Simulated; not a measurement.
# Ni2F4, PBE: a self-consistent calculation at fixed positions

Program: an electronic-structure code (development build), plane waves with its own PAW datasets. The cell is a known structure type with other elements put in, at an estimated volume. It was generated, and needn't be a real material.

## Input

Lengths are in Å, energies in eV and positions fractional. Keys for the starting density, mixing and convergence are left out.

```yaml
crystal:
  lattice:
    - [4.76864712, 0.0, 0.0]
    - [0.0, 4.76864712, 0.0]
    - [0.0, 0.0, 3.13467818]
  atoms:
    - { symbol: Ni, position: [0.0, 0.0, 0.0], spin: 2.0 }
    - { symbol: Ni, position: [0.5, 0.5, 0.5], spin: -2.0 }
    - { symbol: F, position: [0.304, 0.304, 0.0] }
    - { symbol: F, position: [0.696, 0.696, 0.0] }
    - { symbol: F, position: [0.804, 0.196, 0.5] }
    - { symbol: F, position: [0.196, 0.804, 0.5] }
kpoints:
  mp_grid: { grid: [4, 4, 6], shift: [0.5, 0.5, 0.0] }
magnetization:
  spin_polarized: true
scf:
  occupations: { method: fermi_dirac }
hamiltonian:
  pseudopotentials: { kind: paw }
  xc: pbe
basis:
  ecutwfc: 420
```

## Result

- Free energy: -14912.0411 eV per cell, -2485.3402 eV per atom (its zero depends on the PAW datasets)
- Energy extrapolated to zero smearing: -14912.0406 eV per cell
- Valence electrons: 64
- k-points at the start of the run: 24
- Spin: collinear
- Total spin moment of the cell: about 0.0 μB

Electrons near each atom are the smooth valence density's integral over a sphere (radii in Å: Ni 1.38, F 0.96). The spheres may overlap, only waves up to 11 Å⁻¹ are summed, and the values aren't ionic charges. The spin moments are the program's own, from other spheres that don't overlap.

| Atom | Electrons | Spin moment, μB |
|---|---|---|
| Ni 1 | 17.40 | 1.62 |
| Ni 2 | 17.40 | -1.62 |
| F 3 | 6.71 | -0.04 |
| F 4 | 6.71 | -0.04 |
| F 5 | 6.71 | 0.04 |
| F 6 | 6.71 | 0.04 |

Long-wave Fourier components of the smooth valence density, as its integral over the cell times exp(-iG·r), in electrons:

| h k l | d, Å | Re | Im |
|---|---|---|---|
| 1 1 0 | 3.372 | 30.6 | 0.00 |
| 1 -1 0 | 3.372 | 30.6 | 0.00 |
| 0 1 1 | 2.619 | 18.4 | 0.00 |
| 0 1 -1 | 2.619 | 18.4 | 0.00 |
| 1 0 1 | 2.619 | 18.4 | 0.00 |
| 1 0 -1 | 2.619 | 18.4 | 0.00 |
| 0 2 0 | 2.384 | 9.23 | 0.00 |
| 2 0 0 | 2.384 | 9.23 | 0.00 |
| 1 1 1 | 2.296 | -16.2 | 0.00 |
| 1 1 -1 | 2.296 | -16.2 | 0.00 |
| 1 -1 1 | 2.296 | 16.2 | 0.00 |
| 1 -1 -1 | 2.296 | 16.2 | 0.00 |
| 1 2 0 | 2.133 | 10.1 | 0.00 |
| 1 -2 0 | 2.133 | -10.1 | 0.00 |

This state isn't known to be the ground state.
